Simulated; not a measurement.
# GaMn3N, r2SCAN: a self-consistent calculation at fixed positions

Program: an electronic-structure code (development build), plane waves with its own PAW datasets. The cell is a slab in vacuum. It was generated, and needn't be a real material.

## Input

Lengths are in Å, energies in eV and positions fractional. Keys for the starting density, mixing and convergence are left out.

```yaml
crystal:
  lattice:
    - [3.969187, 0.0, 0.0]
    - [0.005477, -3.955698, 0.0]
    - [0.0, 0.0, 19.04164633]
  atoms:
    - { symbol: Ga, position: [0.976592, 0.976238, 0.4509083] }
    - { symbol: Mn, position: [0.008607, 0.505472, 0.55361003] }
    - { symbol: Mn, position: [0.537222, 0.431262, 0.44638997] }
    - { symbol: Mn, position: [0.487449, 0.009613, 0.54939584] }
    - { symbol: "N", position: [0.480493, 0.533282, 0.5522576] }
kpoints:
  mp_grid: { grid: [5, 5, 1], shift: [0.5, 0.0, 0.0] }
magnetization:
  spin_polarized: false
scf:
  occupations: { method: fermi_dirac }
  lower_state_search: "off"
hamiltonian:
  pseudopotentials: { kind: paw }
  xc: r2scan
efield:
  axis: 3
  dipole_correction: true
  amplitude: -0.168
basis:
  ecutwfc: 500
```

## Result

- Free energy: -15880.8685 eV per cell, -3176.1737 eV per atom (its zero depends on the PAW datasets)
- Energy extrapolated to zero smearing: -15880.6800 eV per cell
- Valence electrons: 63
- k-points at the start of the run: 13
- Spin: not polarised

Electrons near each atom are the smooth valence density's integral over a sphere (radii in Å: Ga 1.40, Mn 1.40, N 1.02). The spheres may overlap, only waves up to 11 Å⁻¹ are summed, and the values aren't ionic charges.

| Atom | Electrons |
|---|---|
| Ga 1 | 11.95 |
| Mn 2 | 14.64 |
| Mn 3 | 14.27 |
| Mn 4 | 14.70 |
| N 5 | 4.97 |

Long-wave Fourier components of the smooth valence density, as the integral over the cell of the density times exp(-iG·r), in electrons:

| h k l | d, Å | Re | Im |
|---|---|---|---|
| 0 0 1 | 19.042 | -59.0 | 2.25 |
| 0 0 2 | 9.521 | 48.1 | -4.13 |
| 0 0 3 | 6.347 | -32.3 | 5.36 |
| 0 0 4 | 4.760 | 14.7 | -5.79 |
| 1 0 0 | 3.969 | -5.16 | 2.23 |
| 0 1 0 | 3.956 | -4.34 | -2.97 |
| 1 0 1 | 3.886 | 6.90 | -2.38 |
| 1 0 -1 | 3.886 | 2.83 | -1.81 |
| 0 1 1 | 3.873 | 2.55 | 1.66 |
| 0 1 -1 | 3.873 | 5.26 | 3.88 |
| 0 0 5 | 3.808 | 2.16 | 5.43 |
| 1 0 2 | 3.664 | -7.77 | 2.32 |
| 1 0 -2 | 3.664 | -0.25 | 1.10 |
| 0 1 2 | 3.653 | -0.19 | -0.21 |

This state isn't known to be the ground state. Spin polarisation was switched off, and a magnetic state may lie much lower.
